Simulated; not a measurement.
# S4F4Hg6, PBE: a self-consistent calculation at fixed positions

Program: an electronic-structure code (development build), plane waves with its own PAW datasets. The cell is a crystal's, with a point defect. It was generated, and needn't be a real material.

## Input

Lengths are in Å, energies in eV and positions fractional. Keys for the starting density, mixing and convergence are left out.

```yaml
crystal:
  lattice:
    - [-3.84647, 4.061988, 3.996636]
    - [3.952917, -4.055689, 4.096784]
    - [3.842788, 4.052007, -3.990337]
  atoms:
    - { symbol: S, position: [0.075917, 0.093186, 0.066097] }
    - { symbol: F, position: [0.50194, 0.991936, 0.411068] }
    - { symbol: F, position: [0.414717, 0.510764, 0.009979] }
    - { symbol: F, position: [0.016776, 0.409607, 0.503891] }
    - { symbol: S, position: [0.591581, 0.572726, 0.573135] }
    - { symbol: F, position: [0.494411, 0.988343, 0.921295] }
    - { symbol: S, position: [0.915489, 0.486321, 0.99078] }
    - { symbol: S, position: [0.992307, 0.91453, 0.488732] }
    - { symbol: Hg, position: [0.248931, 0.559243, 0.332097] }
    - { symbol: Hg, position: [0.760091, 0.925181, 0.175796] }
    - { symbol: Hg, position: [0.331255, 0.245994, 0.579157] }
    - { symbol: Hg, position: [0.166044, 0.754731, 0.914791] }
    - { symbol: Hg, position: [0.582396, 0.328181, 0.260586] }
    - { symbol: Hg, position: [0.922651, 0.170633, 0.744586] }
kpoints:
  mp_grid: { grid: [3, 3, 3], shift: [0.0, 0.0, 0.0] }
magnetization:
  spin_polarized: false
scf:
  occupations: { method: fermi_dirac }
  lower_state_search: "off"
hamiltonian:
  pseudopotentials: { kind: paw }
  xc: pbe
basis:
  ecutwfc: 420
```

## Result

- Free energy: -89717.9045 eV per cell, -6408.4218 eV per atom (its zero depends on the PAW datasets)
- Energy extrapolated to zero smearing: -89717.8860 eV per cell
- Valence electrons: 172
- k-points at the start of the run: 14
- Spin: not polarised

Electrons near each atom are the smooth valence density's integral over a sphere (radii in Å: S 1.32, F 0.96, Hg 1.40). The spheres may overlap, only waves up to 11 Å⁻¹ are summed, and the values aren't ionic charges.

| Atom | Electrons |
|---|---|
| S 1 | 5.41 |
| F 2 | 6.62 |
| F 3 | 6.62 |
| F 4 | 6.63 |
| S 5 | 5.59 |
| F 6 | 6.62 |
| S 7 | 5.47 |
| S 8 | 5.55 |
| Hg 9 | 18.60 |
| Hg 10 | 18.56 |
| Hg 11 | 18.57 |
| Hg 12 | 18.49 |
| Hg 13 | 18.61 |
| Hg 14 | 18.86 |

Long-wave Fourier components of the smooth valence density, as its integral over the cell times exp(-iG·r), in electrons:

| h k l | d, Å | Re | Im |
|---|---|---|---|
| 1 0 0 | 5.734 | -1.28 | -14.6 |
| 0 1 -1 | 5.725 | 2.74 | 16.0 |
| 0 1 0 | 5.690 | 0.43 | -17.1 |
| 1 -1 0 | 5.623 | -1.09 | 17.1 |
| 0 0 1 | 5.618 | -2.53 | -13.8 |
| 1 0 -1 | 5.540 | -3.10 | -16.0 |
| 1 -1 1 | 4.057 | -11.0 | -2.45 |
| 1 1 -1 | 4.046 | -13.5 | -0.69 |
| 1 -1 -1 | 3.897 | -14.6 | 1.90 |
| 1 1 0 | 3.315 | 13.6 | 31.2 |
| 0 2 -1 | 3.313 | -19.8 | 31.0 |
| 1 0 1 | 3.304 | 16.6 | 29.8 |
| 1 -2 1 | 3.303 | -25.9 | -28.4 |
| 2 -1 0 | 3.276 | -14.7 | 30.8 |

This state isn't known to be the ground state.
